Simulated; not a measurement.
# YTm, r2SCAN: a self-consistent calculation at fixed positions

Program: an electronic-structure code (development build), plane waves with its own PAW datasets. The cell is a known structure type with other elements put in, at an estimated volume. It was generated, and needn't be a real material.

## Input

Lengths are in Å, energies in eV and positions fractional. Keys for the starting density, mixing and convergence are left out.

```yaml
crystal:
  lattice:
    - [0.0, 3.10250054, 3.10250054]
    - [3.10250054, 0.0, 3.10250054]
    - [3.10250054, 3.10250054, 0.0]
  atoms:
    - { symbol: "Y", position: [0.0, 0.0, 0.0] }
    - { symbol: Tm, position: [0.5, 0.5, 0.5] }
kpoints:
  mp_grid: { grid: [5, 5, 5], shift: [0.0, 0.0, 0.0] }
magnetization:
  spin_polarized: false
scf:
  occupations: { method: fermi_dirac }
  lower_state_search: standard
hamiltonian:
  pseudopotentials: { kind: paw }
  xc: r2scan
basis:
  ecutwfc: 500
```

## Result

- Free energy: -16780.3922 eV per cell, -8390.1961 eV per atom (its zero depends on the PAW datasets)
- Energy extrapolated to zero smearing: -16780.2584 eV per cell
- Valence electrons: 34
- k-points at the start of the run: 10
- Spin: not polarised

Electrons near each atom are the smooth valence density's integral over a sphere (radii in Å: Y 1.40, Tm 1.40). The spheres may overlap, only waves up to 11 Å⁻¹ are summed, and the values aren't ionic charges.

| Atom | Electrons |
|---|---|
| Y 1 | 9.00 |
| Tm 2 | 21.03 |

Long-wave Fourier components of the smooth valence density, as its integral over the cell times exp(-iG·r), in electrons:

| h k l | d, Å | Re | Im |
|---|---|---|---|
| 0 0 1 | 3.583 | -11.0 | 0.00 |
| 0 1 0 | 3.583 | -11.0 | 0.00 |
| 1 0 0 | 3.583 | -11.0 | 0.00 |
| 1 1 1 | 3.583 | -11.0 | 0.00 |
| 0 1 1 | 3.103 | 21.3 | 0.00 |
| 1 0 1 | 3.103 | 21.3 | 0.00 |
| 1 1 0 | 3.103 | 21.3 | 0.00 |
| 0 1 -1 | 2.194 | 16.2 | 0.00 |
| 1 0 -1 | 2.194 | 16.2 | 0.00 |
| 1 1 2 | 2.194 | 16.2 | 0.00 |
| 1 2 1 | 2.194 | 16.2 | 0.00 |
| 1 -1 0 | 2.194 | 16.2 | 0.00 |
| 2 1 1 | 2.194 | 16.2 | 0.00 |
| 0 1 2 | 1.871 | -8.46 | 0.00 |

This state isn't known to be the ground state.
